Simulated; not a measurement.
# Au4Br4, PBE: a self-consistent calculation at fixed positions

Program: an electronic-structure code (development build), plane waves with its own PAW datasets. The cell matches entry 1510609 of the Crystallography Open Database, at 1.047 times its volume per atom.

## Input

Lengths are in Å, energies in eV and positions fractional. Keys for the starting density, mixing and convergence are left out.

```yaml
crystal:
  lattice:
    - [-3.523393, 3.523393, 4.697181]
    - [3.523393, -3.523393, 4.697181]
    - [3.523393, 3.523393, -4.697181]
  atoms:
    - { symbol: Au, position: [0.0, 0.0, 0.0] }
    - { symbol: Au, position: [0.0, 0.5, 0.0] }
    - { symbol: Au, position: [0.5, 0.0, 0.5] }
    - { symbol: Au, position: [0.0, 0.0, 0.5] }
    - { symbol: Br, position: [0.43, 0.18, 0.25] }
    - { symbol: Br, position: [0.18, 0.43, 0.75] }
    - { symbol: Br, position: [0.57, 0.82, 0.75] }
    - { symbol: Br, position: [0.82, 0.57, 0.25] }
kpoints:
  mp_grid: { grid: [3, 3, 4], shift: [0.5, 0.5, 0.5] }
magnetization:
  spin_polarized: false
scf:
  occupations: { method: fermi_dirac }
  lower_state_search: "off"
hamiltonian:
  pseudopotentials: { kind: paw }
  xc: pbe
basis:
  ecutwfc: 420
```

## Result

- Free energy: -63730.9141 eV per cell, -7966.3643 eV per atom (its zero depends on the PAW datasets)
- Energy extrapolated to zero smearing: -63730.9141 eV per cell
- Valence electrons: 104
- k-points at the start of the run: 12
- Spin: not polarised

Electrons near each atom are the smooth valence density's integral over a sphere (radii in Å: Au 1.40, Br 1.40). The spheres may overlap, only waves up to 11 Å⁻¹ are summed, and the values aren't ionic charges.

| Atom | Electrons |
|---|---|
| Au 1 | 17.79 |
| Au 2 | 17.79 |
| Au 3 | 17.79 |
| Au 4 | 17.79 |
| Br 5 | 6.16 |
| Br 6 | 6.16 |
| Br 7 | 6.16 |
| Br 8 | 6.16 |

Long-wave Fourier components of the smooth valence density, as its integral over the cell times exp(-iG·r), in electrons:

| h k l | d, Å | Re | Im |
|---|---|---|---|
| 0 1 0 | 5.637 | 27.6 | 0.00 |
| 0 1 -1 | 5.637 | -27.6 | 0.00 |
| 1 0 0 | 5.637 | 27.6 | 0.00 |
| 1 0 -1 | 5.637 | 27.6 | 0.00 |
| 1 -1 1 | 3.523 | -14.3 | 0.00 |
| 1 -1 -1 | 3.523 | 14.3 | 0.00 |
| 0 2 -1 | 3.418 | 10.6 | 0.00 |
| 1 1 0 | 3.418 | -10.6 | 0.00 |
| 1 1 -2 | 3.418 | 10.6 | 0.00 |
| 2 0 -1 | 3.418 | -10.6 | 0.00 |
| 0 1 -2 | 2.988 | 25.9 | 0.00 |
| 1 0 1 | 2.988 | 25.9 | 0.00 |
| 1 -2 1 | 2.988 | 25.9 | 0.00 |
| 0 1 1 | 2.988 | -25.9 | 0.00 |

This state isn't known to be the ground state.
